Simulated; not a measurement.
# AuCrS2, a composed functional: a self-consistent calculation at fixed positions

Program: an electronic-structure code (development build), plane waves with its own PAW datasets. The cell matches entry 1510099 of the Crystallography Open Database, at 0.971 times its volume per atom.

## Input

Lengths are in Å, energies in eV and positions fractional. Keys for the starting density, mixing and convergence are left out.

```yaml
crystal:
  lattice:
    - [1.72405394, 0.99537962, 7.08408282]
    - [-1.72405394, 0.99537962, 7.08408282]
    - [0.0, -1.99076913, 7.08408282]
  atoms:
    - { symbol: Au, position: [0.8327, 0.8328, 0.8327], spin: 0.0 }
    - { symbol: Cr, position: [0.3333, 0.3333, 0.3333], spin: 3.0 }
    - { symbol: S, position: [0.9403, 0.9404, 0.9403], spin: 0.0 }
    - { symbol: S, position: [0.7253, 0.7254, 0.7253], spin: 0.0 }
kpoints:
  mp_grid: { grid: [6, 6, 6], shift: [0, 0, 0] }
magnetization:
  spin_polarized: true
scf:
  occupations: { method: fermi_dirac }
hamiltonian:
  pseudopotentials: { kind: paw }
  xc:
    exchange: pbe
    correlation: pbe
    exx: { coeff: 0.411, omega: 0.135 }
basis:
  ecutwfc: 420
```

## Result

- Free energy: -18339.7434 eV per cell, -4584.9358 eV per atom (its zero depends on the PAW datasets)
- Energy extrapolated to zero smearing: -18339.7434 eV per cell
- Valence electrons: 45
- k-points at the start of the run: 68
- Spin: collinear
- Total spin moment of the cell: about 3.0 μB

Electrons near each atom are the smooth valence density's integral over a sphere (radii in Å: Au 1.40, Cr 1.40, S 1.32). The spheres may overlap, only waves up to 11 Å⁻¹ are summed, and the values aren't ionic charges. The spin moments are the program's own, from other spheres that don't overlap.

| Atom | Electrons | Spin moment, μB |
|---|---|---|
| Au 1 | 17.96 | -0.01 |
| Cr 2 | 13.57 | 2.81 |
| S 3 | 5.67 | -0.07 |
| S 4 | 5.68 | -0.07 |

Long-wave Fourier components of the smooth valence density, as its integral over the cell times exp(-iG·r), in electrons:

| h k l | d, Å | Re | Im |
|---|---|---|---|
| 1 1 1 | 7.084 | 0.06 | -0.14 |
| 2 2 2 | 3.542 | 19.5 | 0.24 |
| 0 0 1 | 2.957 | 3.12 | 5.51 |
| 1 0 0 | 2.957 | 3.12 | 5.51 |
| 0 1 0 | 2.957 | 3.12 | 5.51 |
| 1 0 1 | 2.875 | -10.8 | 18.5 |
| 1 1 0 | 2.875 | -10.8 | 18.5 |
| 0 1 1 | 2.875 | -10.8 | 18.5 |
| 1 1 2 | 2.603 | -7.41 | -13.1 |
| 2 1 1 | 2.603 | -7.41 | -13.1 |
| 1 2 1 | 2.603 | -7.41 | -13.1 |
| 2 1 2 | 2.443 | -0.76 | 1.57 |
| 2 2 1 | 2.443 | -0.77 | 1.57 |
| 1 2 2 | 2.443 | -0.77 | 1.57 |

This state isn't known to be the ground state.
